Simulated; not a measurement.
# Zn2, PBE: a self-consistent calculation at fixed positions

Program: an electronic-structure code (development build), plane waves with its own PAW datasets. The system is an isolated atom, molecule or cluster in a periodic box.

## Input

Lengths are in Å, energies in eV and positions fractional. Keys for the starting density, mixing and convergence are left out.

```yaml
crystal:
  lattice:
    - [7.728083, 0.0, 0.0]
    - [0.0, 7.401089, 0.0]
    - [0.0, 0.0, 8.931117]
  atoms:
    - { symbol: Zn, position: [0.400969, 0.556538, 0.624928] }
    - { symbol: Zn, position: [0.511284, 0.657592, 0.909309] }
kpoints:
  mp_grid: { grid: [1, 1, 1], shift: [0.0, 0.0, 0.0] }
magnetization:
  spin_polarized: false
scf:
  occupations: { method: fermi_dirac }
  lower_state_search: "off"
hamiltonian:
  pseudopotentials: { kind: paw }
  xc: pbe
basis:
  ecutwfc: 420
```

## Result

- Free energy: -6635.8640 eV per cell, -3317.9320 eV per atom (its zero depends on the PAW datasets)
- Energy extrapolated to zero smearing: -6635.8640 eV per cell
- Valence electrons: 24
- k-points at the start of the run: 1
- Spin: not polarised

Electrons near each atom are the smooth valence density's integral over a sphere (radii in Å: Zn 1.40). The spheres may overlap, only waves up to 11 Å⁻¹ are summed, and the values aren't ionic charges.

| Atom | Electrons |
|---|---|
| Zn 1 | 10.87 |
| Zn 2 | 10.87 |

Long-wave Fourier components of the smooth valence density, as its integral over the cell times exp(-iG·r), in electrons:

| h k l | d, Å | Re | Im |
|---|---|---|---|
| 0 0 1 | 8.931 | 1.53 | 14.2 |
| 1 0 0 | 7.728 | -20.3 | -5.74 |
| 0 1 0 | 7.401 | -16.6 | 13.2 |
| 1 0 1 | 5.844 | 1.16 | -6.81 |
| 1 0 -1 | 5.844 | -6.85 | 17.0 |
| 0 1 1 | 5.699 | -5.25 | -5.30 |
| 0 1 -1 | 5.699 | 9.58 | 15.1 |
| 1 1 0 | 5.345 | 15.2 | -6.40 |
| 1 -1 0 | 5.345 | 12.3 | 17.1 |
| 1 1 1 | 4.587 | 0.12 | 0.21 |
| 1 1 -1 | 4.587 | -5.61 | -18.8 |
| 1 -1 1 | 4.587 | -9.07 | 8.12 |
| 1 -1 -1 | 4.587 | 11.4 | -6.45 |
| 0 0 2 | 4.466 | 4.23 | -0.92 |

This state isn't known to be the ground state.
